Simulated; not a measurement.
# C2Dy, revPBE: a self-consistent calculation at fixed positions

Program: an electronic-structure code (development build), plane waves with its own PAW datasets. The cell is a known structure type with other elements put in, at an estimated volume. It was generated, and needn't be a real material.

## Input

Lengths are in Å, energies in eV and positions fractional. Keys for the starting density, mixing and convergence are left out.

```yaml
crystal:
  lattice:
    - [0.0, 3.71842909, 0.0]
    - [3.71842909, 0.0, 0.0]
    - [1.85921454, 1.85921454, -3.11004777]
  atoms:
    - { symbol: C, position: [0.399, 0.399, 0.202] }
    - { symbol: C, position: [0.601, 0.601, 0.798] }
    - { symbol: Dy, position: [0.0, 0.0, 0.0] }
kpoints:
  mp_grid: { grid: [6, 6, 6], shift: [0.0, 0.0, 0.5] }
magnetization:
  spin_polarized: false
scf:
  occupations: { method: fermi_dirac }
  lower_state_search: "off"
hamiltonian:
  pseudopotentials: { kind: paw }
  xc: revpbe
basis:
  ecutwfc: 420
```

## Result

- Free energy: -11114.0617 eV per cell, -3704.6872 eV per atom (its zero depends on the PAW datasets)
- Energy extrapolated to zero smearing: -11113.7005 eV per cell
- Valence electrons: 28
- k-points at the start of the run: 28
- Spin: not polarised

Electrons near each atom are the smooth valence density's integral over a sphere (radii in Å: C 1.06, Dy 1.40). The spheres may overlap, only waves up to 11 Å⁻¹ are summed, and the values aren't ionic charges.

| Atom | Electrons |
|---|---|
| C 1 | 4.31 |
| C 2 | 4.31 |
| Dy 3 | 17.90 |

Long-wave Fourier components of the smooth valence density, as its integral over the cell times exp(-iG·r), in electrons:

| h k l | d, Å | Re | Im |
|---|---|---|---|
| 0 1 0 | 3.192 | 9.15 | 0.00 |
| 0 1 1 | 3.192 | 9.15 | 0.00 |
| 1 0 0 | 3.192 | 9.15 | 0.00 |
| 1 0 1 | 3.192 | 9.15 | 0.00 |
| 0 0 1 | 3.110 | 14.2 | 0.00 |
| 1 -1 0 | 2.629 | 15.6 | 0.00 |
| 1 1 1 | 2.629 | 15.6 | 0.00 |
| 1 1 0 | 2.008 | 9.43 | 0.00 |
| 1 1 2 | 2.008 | 9.43 | 0.00 |
| 1 -1 1 | 2.008 | 9.43 | 0.00 |
| 1 -1 -1 | 2.008 | 9.43 | 0.00 |
| 0 2 1 | 1.859 | 9.96 | 0.00 |
| 2 0 1 | 1.859 | 9.96 | 0.00 |
| 0 1 -1 | 1.811 | 8.07 | 0.00 |

This state isn't known to be the ground state.
